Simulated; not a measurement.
# Cd3Y, ωPBEh: a self-consistent calculation at fixed positions

Program: an electronic-structure code (development build), plane waves with its own PAW datasets. The cell is strained, with displaced atoms. It was generated, and needn't be a real material.

## Input

Lengths are in Å, energies in eV and positions fractional. Keys for the starting density, mixing and convergence are left out.

```yaml
crystal:
  lattice:
    - [0.02663, 3.830325, 3.741764]
    - [3.853535, 0.014296, 3.754098]
    - [3.837648, 3.826771, 0.030184]
  atoms:
    - { symbol: Cd, position: [0.249909, 0.208708, 0.299578] }
    - { symbol: Cd, position: [0.816649, 0.783574, 0.707036] }
    - { symbol: "Y", position: [0.002264, 0.04274, 0.001565] }
    - { symbol: Cd, position: [0.524503, 0.506249, 0.482376] }
kpoints:
  mp_grid: { grid: [3, 3, 3], shift: [0, 0, 0] }
magnetization:
  spin_polarized: false
scf:
  occupations: { method: methfessel_paxton, width: 0.1412 }
hamiltonian:
  pseudopotentials: { kind: paw }
  xc: wpbeh
basis:
  ecutwfc: 420
```

## Result

The hybrid ran on the mesh above. Its free energy and density were then corrected to a 4×4×4 mesh, by adding the change that a PBE run showed between the two meshes.

- Free energy: -28616.7698 eV per cell, -7154.1925 eV per atom (its zero depends on the PAW datasets)
- Valence electrons: 71
- k-points at the start of the run: 14
- Spin: not polarised

Electrons near each atom are the smooth valence density's integral over a sphere (radii in Å: Cd 1.40, Y 1.40). The spheres may overlap, only waves up to 11 Å⁻¹ are summed, and the values aren't ionic charges.

| Atom | Electrons |
|---|---|
| Cd 1 | 18.72 |
| Cd 2 | 18.72 |
| Y 3 | 8.70 |
| Cd 4 | 18.60 |

Long-wave Fourier components of the smooth valence density, as the integral over the cell of the density times exp(-iG·r), in electrons:

| h k l | d, Å | Re | Im |
|---|---|---|---|
| 1 1 1 | 4.409 | -14.3 | 0.26 |
| 0 1 0 | 4.387 | -1.73 | -1.13 |
| 1 0 0 | 4.368 | -2.25 | 1.01 |
| 0 0 1 | 4.362 | -18.3 | -1.68 |
| 0 1 1 | 3.832 | -9.19 | -0.83 |
| 1 0 1 | 3.821 | -8.05 | 6.20 |
| 1 1 0 | 3.733 | -6.05 | 0.36 |
| 1 1 2 | 2.710 | 40.8 | -6.52 |
| 1 -1 0 | 2.702 | 41.0 | -6.03 |
| 1 2 1 | 2.689 | 38.7 | -8.03 |
| 2 1 1 | 2.676 | 37.4 | -13.5 |
| 0 1 -1 | 2.664 | 37.7 | -2.01 |
| 1 0 -1 | 2.659 | 37.4 | -7.27 |
| 1 2 2 | 2.315 | -5.65 | -2.32 |

This state isn't known to be the ground state.
